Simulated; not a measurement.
# O6Ti2Ni2, PBE +U: a self-consistent calculation at fixed positions

Program: an electronic-structure code (development build), plane waves with its own PAW datasets. The cell is strained, with displaced atoms. It was generated, and needn't be a real material.

## Input

Lengths are in Å, energies in eV and positions fractional. Keys for the starting density, mixing and convergence are left out.

```yaml
crystal:
  lattice:
    - [2.309686, -4.640454, -0.037849]
    - [0.06726, 2.952052, -4.231736]
    - [3.199068, 4.699984, -0.009514]
  atoms:
    - { symbol: O, position: [0.539648, 0.780995, 0.68076] }
    - { symbol: O, position: [0.235657, 0.06417, 0.693115] }
    - { symbol: O, position: [0.905655, 0.466673, 0.653955] }
    - { symbol: O, position: [0.482398, 0.215104, 0.343462] }
    - { symbol: O, position: [0.782989, 0.932353, 0.312281] }
    - { symbol: O, position: [0.077964, 0.526222, 0.339649] }
    - { symbol: Ti, position: [0.136428, 0.844569, 0.422422], spin: 1.0 }
    - { symbol: Ti, position: [0.845619, 0.141283, 0.578605], spin: 1.0 }
    - { symbol: Ni, position: [0.33992, 0.628521, 0.055549], spin: -2.0 }
    - { symbol: Ni, position: [0.650074, 0.341583, 0.943405], spin: 2.0 }
kpoints:
  mp_grid: { grid: [4, 4, 4], shift: [0.5, 0.0, 0.0] }
magnetization:
  spin_polarized: true
scf:
  occupations: { method: fermi_dirac }
hamiltonian:
  pseudopotentials: { kind: paw }
  xc: pbe
  hubbard:
    projectors: all-electron-ortho-atomic
    sites:
      - { species: Ni, l: d, u_eff: 5.06 }
      - { species: Ti, l: d, u_eff: 5.5 }
      - { species: O, l: p, u_eff: 3.4 }
    v: [{ species: [Ni, O], l: [d, p], v: 0.94, r_cut: 2.569 }]
basis:
  ecutwfc: 420
```

## Result

- Free energy: -20065.4468 eV per cell, -2006.5447 eV per atom (its zero depends on the PAW datasets)
- Energy extrapolated to zero smearing: -20065.4468 eV per cell
- Valence electrons: 96
- k-points at the start of the run: 32
- Spin: collinear
- Total spin moment of the cell: about 0.0 μB

Electrons near each atom are the smooth valence density's integral over a sphere (radii in Å: O 0.95, Ti 1.40, Ni 1.38). The spheres may overlap, only waves up to 11 Å⁻¹ are summed, and the values aren't ionic charges. The spin moments are the program's own, from other spheres that don't overlap.

| Atom | Electrons | Spin moment, μB |
|---|---|---|
| O 1 | 5.84 | 0.00 |
| O 2 | 5.75 | 0.00 |
| O 3 | 5.86 | 0.00 |
| O 4 | 5.87 | 0.00 |
| O 5 | 5.79 | 0.00 |
| O 6 | 5.85 | -0.01 |
| Ti 7 | 12.49 | 0.01 |
| Ti 8 | 12.69 | 0.00 |
| Ni 9 | 16.84 | -1.69 |
| Ni 10 | 16.91 | 1.69 |

Long-wave Fourier components of the smooth valence density, as the integral over the cell of the density times exp(-iG·r), in electrons:

| h k l | d, Å | Re | Im |
|---|---|---|---|
| 0 0 1 | 4.708 | -2.41 | 0.52 |
| 1 -1 -1 | 4.319 | -5.12 | 1.91 |
| 0 1 0 | 4.242 | -6.92 | -1.39 |
| 1 0 0 | 4.241 | -6.27 | 1.16 |
| 1 0 -1 | 3.837 | -13.8 | 0.11 |
| 0 1 1 | 3.799 | -13.8 | -0.04 |
| 1 -1 0 | 3.710 | -17.6 | -0.14 |
| 1 -1 -2 | 2.831 | -34.6 | 0.66 |
| 0 1 -1 | 2.752 | -30.0 | -2.14 |
| 1 0 1 | 2.737 | -30.3 | -2.87 |
| 2 -1 -1 | 2.590 | 25.5 | 0.68 |
| 1 1 0 | 2.585 | 25.6 | 4.21 |
| 1 -2 -1 | 2.579 | 24.5 | -3.79 |
| 1 0 -2 | 2.422 | -0.41 | -0.13 |

This state isn't known to be the ground state.
